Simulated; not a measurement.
# Ge6Mn6Sc, r2SCAN: a self-consistent calculation at fixed positions

Program: an electronic-structure code (development build), plane waves with its own PAW datasets. The cell is strained, with displaced atoms. It was generated, and needn't be a real material.

## Input

Lengths are in Å, energies in eV and positions fractional. Keys for the starting density, mixing and convergence are left out.

```yaml
crystal:
  lattice:
    - [5.078435, -0.041804, 0.029372]
    - [-2.575421, 4.581482, -0.048691]
    - [0.045962, -0.061443, 7.699001]
  atoms:
    - { symbol: Ge, position: [0.975395, 0.983481, 0.173407] }
    - { symbol: Ge, position: [0.004678, 0.991754, 0.836792] }
    - { symbol: Mn, position: [0.511763, 0.956909, 0.248662] }
    - { symbol: Mn, position: [0.498013, 0.498957, 0.254264] }
    - { symbol: Mn, position: [0.999212, 0.503418, 0.238781] }
    - { symbol: Mn, position: [8.3e-05, 0.510188, 0.777158] }
    - { symbol: Mn, position: [0.486937, 0.484057, 0.761757] }
    - { symbol: Mn, position: [0.48258, 0.99747, 0.755854] }
    - { symbol: Sc, position: [0.042821, 0.052463, 0.497876] }
    - { symbol: Ge, position: [0.375292, 0.660373, 0.001134] }
    - { symbol: Ge, position: [0.719027, 0.343595, 0.997859] }
    - { symbol: Ge, position: [0.315384, 0.666059, 0.500761] }
    - { symbol: Ge, position: [0.661315, 0.284578, 0.484834] }
kpoints:
  mp_grid: { grid: [4, 4, 3], shift: [0.0, 0.0, 0.5] }
magnetization:
  spin_polarized: false
scf:
  occupations: { method: fermi_dirac }
  lower_state_search: "off"
hamiltonian:
  pseudopotentials: { kind: paw }
  xc: r2scan
basis:
  ecutwfc: 500
```

## Result

- Free energy: -51379.1653 eV per cell, -3952.2435 eV per atom (its zero depends on the PAW datasets)
- Energy extrapolated to zero smearing: -51378.8507 eV per cell
- Valence electrons: 185
- k-points at the start of the run: 26
- Spin: not polarised

Electrons near each atom are the smooth valence density's integral over a sphere (radii in Å: Ge 1.40, Mn 1.40, Sc 1.40). The spheres may overlap, only waves up to 11 Å⁻¹ are summed, and the values aren't ionic charges.

| Atom | Electrons |
|---|---|
| Ge 1 | 13.25 |
| Ge 2 | 13.17 |
| Mn 3 | 15.15 |
| Mn 4 | 15.02 |
| Mn 5 | 15.11 |
| Mn 6 | 15.16 |
| Mn 7 | 14.98 |
| Mn 8 | 14.96 |
| Sc 9 | 9.70 |
| Ge 10 | 13.59 |
| Ge 11 | 13.63 |
| Ge 12 | 13.40 |
| Ge 13 | 13.36 |

Long-wave Fourier components of the smooth valence density, as its integral over the cell times exp(-iG·r), in electrons:

| h k l | d, Å | Re | Im |
|---|---|---|---|
| 0 0 1 | 7.698 | 7.69 | -1.86 |
| 0 1 0 | 4.560 | -15.6 | 1.25 |
| 1 -1 0 | 4.467 | -18.9 | 6.34 |
| 1 0 0 | 4.406 | -15.1 | 0.02 |
| 0 1 -1 | 3.950 | -6.77 | 4.40 |
| 0 1 1 | 3.897 | -0.19 | 5.21 |
| 1 -1 1 | 3.893 | 11.1 | 0.55 |
| 0 0 2 | 3.849 | -30.6 | 8.47 |
| 1 -1 -1 | 3.834 | -2.10 | 1.23 |
| 1 0 1 | 3.829 | 11.0 | 6.51 |
| 1 0 -1 | 3.820 | -0.08 | 6.13 |
| 0 1 -2 | 2.964 | -3.75 | -3.22 |
| 1 -1 2 | 2.942 | -2.47 | 1.51 |
| 0 1 2 | 2.919 | 1.47 | -9.42 |

This state isn't known to be the ground state.
